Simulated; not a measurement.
# Be5S5Yb4Au4Sb4, a composed functional: a self-consistent calculation at fixed positions

Program: an electronic-structure code (development build), plane waves with its own PAW datasets. The cell is a stack of two films. It was generated, and needn't be a real material.

## Input

Lengths are in Å, energies in eV and positions fractional. Keys for the starting density, mixing and convergence are left out.

```yaml
crystal:
  lattice:
    - [3.974978, -0.004872, -0.011367]
    - [-1.991708, 3.418831, 0.012943]
    - [-0.09142, 0.067422, 31.763051]
  atoms:
    - { symbol: Be, position: [0.206485, 0.486721, 0.025605] }
    - { symbol: Be, position: [0.881426, 0.835469, 0.092078] }
    - { symbol: Be, position: [0.569859, 0.182801, 0.158289] }
    - { symbol: Be, position: [0.231994, 0.486251, 0.225156] }
    - { symbol: Be, position: [0.8724, 0.814824, 0.291481] }
    - { symbol: S, position: [0.877551, 0.836569, 0.041043] }
    - { symbol: S, position: [0.546377, 0.153731, 0.110855] }
    - { symbol: S, position: [0.214262, 0.517463, 0.176512] }
    - { symbol: S, position: [0.878469, 0.827073, 0.243827] }
    - { symbol: S, position: [0.537525, 0.167921, 0.309636] }
    - { symbol: Yb, position: [0.413515, 0.48229, 0.545788] }
    - { symbol: Yb, position: [0.438138, 0.455301, 0.867965] }
    - { symbol: Yb, position: [0.426415, 0.483792, 0.386024] }
    - { symbol: Yb, position: [0.425263, 0.44327, 0.70475] }
    - { symbol: Au, position: [0.743334, 0.128536, 0.479862] }
    - { symbol: Au, position: [0.73881, 0.126496, 0.80213] }
    - { symbol: Au, position: [0.082669, 0.802638, 0.641367] }
    - { symbol: Au, position: [0.096802, 0.805967, 0.964183] }
    - { symbol: Sb, position: [0.755612, 0.126801, 0.620599] }
    - { symbol: Sb, position: [0.761211, 0.145863, 0.943391] }
    - { symbol: Sb, position: [0.08632, 0.806097, 0.459941] }
    - { symbol: Sb, position: [0.110826, 0.823712, 0.783328] }
kpoints:
  mp_grid: { grid: [5, 5, 1], shift: [0.0, 0.5, 0.0] }
magnetization:
  spin_polarized: false
scf:
  occupations: { method: cold, width: 0.0137 }
  lower_state_search: "off"
hamiltonian:
  pseudopotentials: { kind: paw }
  xc: { exchange: pbe, correlation: none }
basis:
  ecutwfc: 420
```

## Result

- Free energy: -137292.4672 eV per cell, -6240.5667 eV per atom (its zero depends on the PAW datasets)
- Energy extrapolated to zero smearing: -137292.4669 eV per cell
- Valence electrons: 272
- k-points at the start of the run: 13
- Spin: not polarised

Electrons near each atom are the smooth valence density's integral over a sphere (radii in Å: Be 1.31, S 1.32, Yb 1.40, Au 1.40, Sb 1.40). The spheres may overlap, only waves up to 11 Å⁻¹ are summed, and the values aren't ionic charges.

| Atom | Electrons |
|---|---|
| Be 1 | 1.63 |
| Be 2 | 2.70 |
| Be 3 | 3.01 |
| Be 4 | 2.89 |
| Be 5 | 3.01 |
| S 6 | 5.75 |
| S 7 | 5.80 |
| S 8 | 5.78 |
| S 9 | 5.81 |
| S 10 | 5.34 |
| Yb 11 | 22.04 |
| Yb 12 | 22.04 |
| Yb 13 | 22.00 |
| Yb 14 | 22.04 |
| Au 15 | 18.50 |
| Au 16 | 18.54 |
| Au 17 | 18.50 |
| Au 18 | 18.47 |
| Sb 19 | 13.77 |
| Sb 20 | 13.77 |
| Sb 21 | 13.78 |
| Sb 22 | 13.83 |

Long-wave Fourier components of the smooth valence density, as its integral over the cell times exp(-iG·r), in electrons:

| h k l | d, Å | Re | Im |
|---|---|---|---|
| 0 0 1 | 31.762 | -30.4 | 63.3 |
| 0 0 2 | 15.881 | 19.5 | 21.7 |
| 0 0 3 | 10.588 | -7.61 | 2.30 |
| 0 0 4 | 7.941 | -2.14 | 20.7 |
| 0 0 5 | 6.353 | 9.94 | -2.25 |
| 0 0 6 | 5.294 | 16.1 | 21.9 |
| 0 0 7 | 4.537 | -21.1 | 28.9 |
| 0 0 8 | 3.970 | 2.52 | 6.80 |
| 0 0 9 | 3.529 | -15.2 | 1.47 |
| 1 -1 0 | 3.439 | 24.9 | 0.81 |
| 1 0 0 | 3.432 | -25.8 | -8.18 |
| 1 -1 -1 | 3.422 | -17.6 | -16.4 |
| 1 -1 1 | 3.417 | -13.0 | -8.50 |
| 0 1 0 | 3.416 | -18.0 | -4.84 |

This state isn't known to be the ground state.
